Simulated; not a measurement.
# BiIn2Te2S3, HSE06: a self-consistent calculation at fixed positions

Program: an electronic-structure code (development build), plane waves with its own PAW datasets. The cell is a crystal's, with a point defect. It was generated, and needn't be a real material.

## Input

Lengths are in Å, energies in eV and positions fractional. Keys for the starting density, mixing and convergence are left out.

```yaml
crystal:
  lattice:
    - [2.120943, 3.642585, -0.031042]
    - [-2.093962, 3.627008, -0.009176]
    - [-0.087008, -0.092398, 16.624212]
  atoms:
    - { symbol: Bi, position: [0.972094, 0.997385, 0.211898] }
    - { symbol: In, position: [0.334651, 0.308039, 0.596779] }
    - { symbol: In, position: [0.664785, 0.684286, 0.393813] }
    - { symbol: Te, position: [0.334818, 0.369525, 0.913645] }
    - { symbol: Te, position: [0.710025, 0.635037, 0.083826] }
    - { symbol: S, position: [0.337523, 0.32849, 0.305947] }
    - { symbol: S, position: [0.652366, 0.722738, 0.694556] }
    - { symbol: S, position: [0.968574, 0.997104, 0.501824] }
kpoints:
  mp_grid: { grid: [3, 3, 1], shift: [0, 0, 0] }
magnetization:
  spin_polarized: false
scf:
  occupations: { method: fermi_dirac }
hamiltonian:
  pseudopotentials: { kind: paw }
  xc: hse06
basis:
  ecutwfc: 420
```

## Result

The hybrid ran on the mesh above. Its free energy and density were then corrected to a 5×5×1 mesh, by adding the change that a PBE run showed between the two meshes.

- Free energy: -40279.3120 eV per cell, -5034.9140 eV per atom (its zero depends on the PAW datasets)
- Valence electrons: 91
- k-points at the start of the run: 5
- Spin: not polarised

Electrons near each atom are the smooth valence density's integral over a sphere (radii in Å: Bi 1.40, In 1.40, Te 1.40, S 1.32). The spheres may overlap, only waves up to 11 Å⁻¹ are summed, and the values aren't ionic charges.

| Atom | Electrons |
|---|---|
| Bi 1 | 12.64 |
| In 2 | 11.10 |
| In 3 | 11.22 |
| Te 4 | 13.72 |
| Te 5 | 13.90 |
| S 6 | 5.27 |
| S 7 | 5.03 |
| S 8 | 5.17 |

Long-wave Fourier components of the smooth valence density, as its integral over the cell times exp(-iG·r), in electrons:

| h k l | d, Å | Re | Im |
|---|---|---|---|
| 0 0 1 | 16.623 | 0.19 | -14.4 |
| 0 0 2 | 8.311 | 6.10 | -5.77 |
| 0 0 3 | 5.541 | 1.90 | 9.51 |
| 0 0 4 | 4.156 | -16.9 | 6.01 |
| 1 0 0 | 3.658 | -8.15 | 3.39 |
| 0 1 0 | 3.635 | -10.4 | 0.73 |
| 1 1 0 | 3.635 | -11.2 | 4.17 |
| 1 0 -1 | 3.583 | -14.8 | 11.2 |
| 1 0 1 | 3.561 | 15.1 | -9.09 |
| 1 1 -1 | 3.559 | 11.9 | 8.44 |
| 0 1 1 | 3.553 | 4.09 | -7.23 |
| 0 1 -1 | 3.548 | -19.1 | 8.14 |
| 1 1 1 | 3.542 | -10.4 | -7.17 |
| 1 0 -2 | 3.366 | -15.1 | 5.86 |

This state isn't known to be the ground state.
